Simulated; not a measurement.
# Rb4F6Ge2, r2SCAN: a self-consistent calculation at fixed positions

Program: an electronic-structure code (development build), plane waves with its own PAW datasets. The cell is a known structure type with other elements put in, at an estimated volume. It was generated, and needn't be a real material.

## Input

Lengths are in Å, energies in eV and positions fractional. Keys for the starting density, mixing and convergence are left out.

```yaml
crystal:
  lattice:
    - [0.0, 6.411557, 0.0]
    - [6.240325, -3.205779, 0.0]
    - [-1.168902, 3.205779, -7.403852]
  atoms:
    - { symbol: Rb, position: [0.8099, 0.4377, 0.8179] }
    - { symbol: Rb, position: [0.1901, 0.5623, 0.1821] }
    - { symbol: F, position: [0.1117, 0.8156, 0.5922] }
    - { symbol: F, position: [0.8883, 0.1844, 0.4078] }
    - { symbol: Ge, position: [0.1197, 0.054, 0.8146] }
    - { symbol: Ge, position: [0.8803, 0.946, 0.1854] }
    - { symbol: F, position: [0.2864, 0.0, 0.0] }
    - { symbol: F, position: [0.7136, 0.0, 0.0] }
    - { symbol: Rb, position: [0.586, 0.8029, 0.6309] }
    - { symbol: Rb, position: [0.414, 0.1971, 0.3691] }
    - { symbol: F, position: [0.2984, 0.372, 0.7752] }
    - { symbol: F, position: [0.7016, 0.628, 0.2248] }
kpoints:
  mp_grid: { grid: [4, 3, 3], shift: [0.0, 0.0, 0.0] }
magnetization:
  spin_polarized: false
scf:
  occupations: { method: tetrahedron }
  lower_state_search: "off"
hamiltonian:
  pseudopotentials: { kind: paw }
  xc: r2scan
basis:
  ecutwfc: 500
```

## Result

- Free energy: -26581.6209 eV per cell, -2215.1351 eV per atom (its zero depends on the PAW datasets)
- Valence electrons: 106
- k-points at the start of the run: 19
- Spin: not polarised

Electrons near each atom are the smooth valence density's integral over a sphere (radii in Å: Rb 1.40, F 0.96, Ge 1.40). The spheres may overlap, only waves up to 11 Å⁻¹ are summed, and the values aren't ionic charges.

| Atom | Electrons |
|---|---|
| Rb 1 | 7.43 |
| Rb 2 | 7.43 |
| F 3 | 6.70 |
| F 4 | 6.70 |
| Ge 5 | 12.69 |
| Ge 6 | 12.69 |
| F 7 | 6.65 |
| F 8 | 6.65 |
| Rb 9 | 7.45 |
| Rb 10 | 7.45 |
| F 11 | 6.71 |
| F 12 | 6.71 |

Long-wave Fourier components of the smooth valence density, as its integral over the cell times exp(-iG·r), in electrons:

| h k l | d, Å | Re | Im |
|---|---|---|---|
| 0 0 1 | 7.404 | 10.6 | 0.00 |
| 0 1 0 | 6.164 | 24.8 | 0.00 |
| 1 -1 1 | 5.443 | 14.1 | 0.00 |
| 1 0 0 | 5.443 | 14.1 | 0.00 |
| 1 0 1 | 5.186 | 20.4 | 0.00 |
| 1 -1 0 | 5.186 | 20.4 | 0.00 |
| 0 1 -1 | 5.148 | 2.81 | 0.00 |
| 0 1 1 | 4.411 | 14.0 | 0.00 |
| 1 -1 2 | 3.868 | -13.4 | 0.00 |
| 1 0 -1 | 3.868 | -13.4 | 0.00 |
| 0 0 2 | 3.702 | -16.7 | 0.00 |
| 1 0 2 | 3.602 | -3.00 | 0.00 |
| 1 -1 -1 | 3.602 | -3.00 | 0.00 |
| 1 1 0 | 3.471 | 4.41 | 0.00 |

This state isn't known to be the ground state.
